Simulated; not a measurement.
# TmInAu2, r2SCAN +U: a self-consistent calculation at fixed positions

Program: an electronic-structure code (development build), plane waves with its own PAW datasets. The cell is a known structure type with other elements put in, then strained and with its atoms displaced. It was generated, and needn't be a real material.

## Input

Lengths are in Å, energies in eV and positions fractional. Keys for the starting density, mixing and convergence are left out.

```yaml
crystal:
  lattice:
    - [-0.165372, 3.376667, 3.644315]
    - [3.383478, -0.037656, 3.516599]
    - [3.295897, 3.161369, 0.049925]
  atoms:
    - { symbol: Tm, position: [0.502769, 0.510631, 0.502767] }
    - { symbol: In, position: [0.009149, 0.010609, 0.933237] }
    - { symbol: Au, position: [0.257551, 0.212515, 0.252775] }
    - { symbol: Au, position: [0.787142, 0.774822, 0.669394] }
kpoints:
  mp_grid: { grid: [4, 5, 5], shift: [0.5, 0.0, 0.0] }
magnetization:
  spin_polarized: false
scf:
  occupations: { method: fermi_dirac, width: 0.0212 }
hamiltonian:
  pseudopotentials: { kind: paw }
  xc: r2scan
  hubbard:
    projectors: atomic
    sites: [{ species: Tm, l: f, u: 4.91, j: 0.9 }]
basis:
  ecutwfc: 500
```

## Result

- Free energy: -44861.4819 eV per cell, -11215.3705 eV per atom (its zero depends on the PAW datasets)
- Energy extrapolated to zero smearing: -44861.4736 eV per cell
- Valence electrons: 74
- k-points at the start of the run: 50
- Spin: not polarised

Electrons near each atom are the smooth valence density's integral over a sphere (radii in Å: Tm 1.40, In 1.40, Au 1.40). The spheres may overlap, only waves up to 11 Å⁻¹ are summed, and the values aren't ionic charges.

| Atom | Electrons |
|---|---|
| Tm 1 | 21.00 |
| In 2 | 11.59 |
| Au 3 | 18.01 |
| Au 4 | 17.97 |

Eigenvalues of the Hubbard occupation matrices (for one spin):

- Tm 1 4f: 0.35 0.99 0.99 1.00 1.00 1.00 1.00

Long-wave Fourier components of the smooth valence density, as the integral over the cell of the density times exp(-iG·r), in electrons:

| h k l | d, Å | Re | Im |
|---|---|---|---|
| 1 0 0 | 4.144 | -6.22 | -0.61 |
| 0 1 0 | 3.947 | -3.22 | 0.81 |
| 1 1 1 | 3.878 | -9.81 | 4.38 |
| 0 0 1 | 3.800 | -16.5 | 2.25 |
| 1 1 0 | 3.551 | 0.20 | 0.06 |
| 0 1 1 | 3.414 | -0.23 | -5.85 |
| 1 0 1 | 3.278 | -0.66 | -0.29 |
| 1 0 -1 | 2.486 | 36.3 | -9.66 |
| 2 1 1 | 2.472 | 38.9 | -0.12 |
| 1 -1 0 | 2.458 | 38.6 | -2.66 |
| 1 2 1 | 2.438 | 37.5 | 2.44 |
| 0 1 -1 | 2.350 | 34.3 | -6.66 |
| 1 1 2 | 2.281 | 32.8 | 8.48 |
| 2 1 0 | 2.178 | -13.2 | 1.76 |

This state isn't known to be the ground state. Spin polarisation was switched off, and a magnetic state may lie much lower.
